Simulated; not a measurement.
# Sr2MoO6Fe, PBE: a self-consistent calculation at fixed positions

Program: an electronic-structure code (development build), plane waves with its own PAW datasets. The cell is a crystal's, with a point defect. It was generated, and needn't be a real material.

## Input

Lengths are in Å, energies in eV and positions fractional. Keys for the starting density, mixing and convergence are left out.

```yaml
crystal:
  lattice:
    - [0.017357, 5.579755, 0.046575]
    - [5.497311, 0.017357, -0.052969]
    - [2.794915, 2.765512, -3.905924]
  atoms:
    - { symbol: Sr, position: [0.713012, 0.236533, 0.52184] }
    - { symbol: Sr, position: [0.263753, 0.757267, 0.507031] }
    - { symbol: Mo, position: [0.485554, 0.496179, 0.012484] }
    - { symbol: O, position: [0.015749, 0.010196, 0.997661] }
    - { symbol: O, position: [0.244006, 0.220942, 0.531031] }
    - { symbol: Fe, position: [0.77333, 0.76598, 0.445957] }
    - { symbol: O, position: [0.248699, 0.254471, 0.96152] }
    - { symbol: O, position: [0.208618, 0.714346, 0.030912] }
    - { symbol: O, position: [0.738595, 0.749029, 0.003367] }
    - { symbol: O, position: [0.776462, 0.269522, 0.984102] }
kpoints:
  mp_grid: { grid: [4, 4, 5], shift: [0.5, 0.5, 0.5] }
magnetization:
  spin_polarized: false
scf:
  occupations: { method: fermi_dirac }
  lower_state_search: "off"
hamiltonian:
  pseudopotentials: { kind: paw }
  xc: pbe
basis:
  ecutwfc: 420
```

## Result

- Free energy: -19922.4683 eV per cell, -1992.2468 eV per atom (its zero depends on the PAW datasets)
- Energy extrapolated to zero smearing: -19922.3642 eV per cell
- Valence electrons: 86
- k-points at the start of the run: 40
- Spin: not polarised

Electrons near each atom are the smooth valence density's integral over a sphere (radii in Å: Sr 1.40, Mo 1.40, O 0.95, Fe 1.40). The spheres may overlap, only waves up to 11 Å⁻¹ are summed, and the values aren't ionic charges.

| Atom | Electrons |
|---|---|
| Sr 1 | 8.17 |
| Sr 2 | 8.16 |
| Mo 3 | 13.35 |
| O 4 | 5.46 |
| O 5 | 5.58 |
| Fe 6 | 16.44 |
| O 7 | 5.59 |
| O 8 | 5.63 |
| O 9 | 5.62 |
| O 10 | 5.58 |

Long-wave Fourier components of the smooth valence density, as the integral over the cell of the density times exp(-iG·r), in electrons:

| h k l | d, Å | Re | Im |
|---|---|---|---|
| 1 0 0 | 4.575 | -3.38 | 6.77 |
| 0 1 1 | 4.535 | -1.33 | -7.45 |
| 1 0 1 | 4.503 | 1.47 | -8.50 |
| 0 1 0 | 4.453 | -4.05 | 7.71 |
| 1 1 1 | 3.928 | 20.2 | 0.07 |
| 1 -1 0 | 3.903 | 20.2 | -0.92 |
| 0 0 1 | 3.902 | 4.92 | -2.10 |
| 1 -1 -1 | 2.795 | 4.81 | 5.02 |
| 2 0 1 | 2.789 | 17.8 | -1.46 |
| 1 1 2 | 2.771 | 5.41 | -7.38 |
| 1 1 0 | 2.766 | 3.57 | 3.14 |
| 0 2 1 | 2.748 | 17.5 | -0.07 |
| 1 -1 1 | 2.725 | 4.42 | -0.40 |
| 2 -1 0 | 2.381 | -1.33 | 4.84 |

This state isn't known to be the ground state. Spin polarisation was switched off, and a magnetic state may lie much lower.
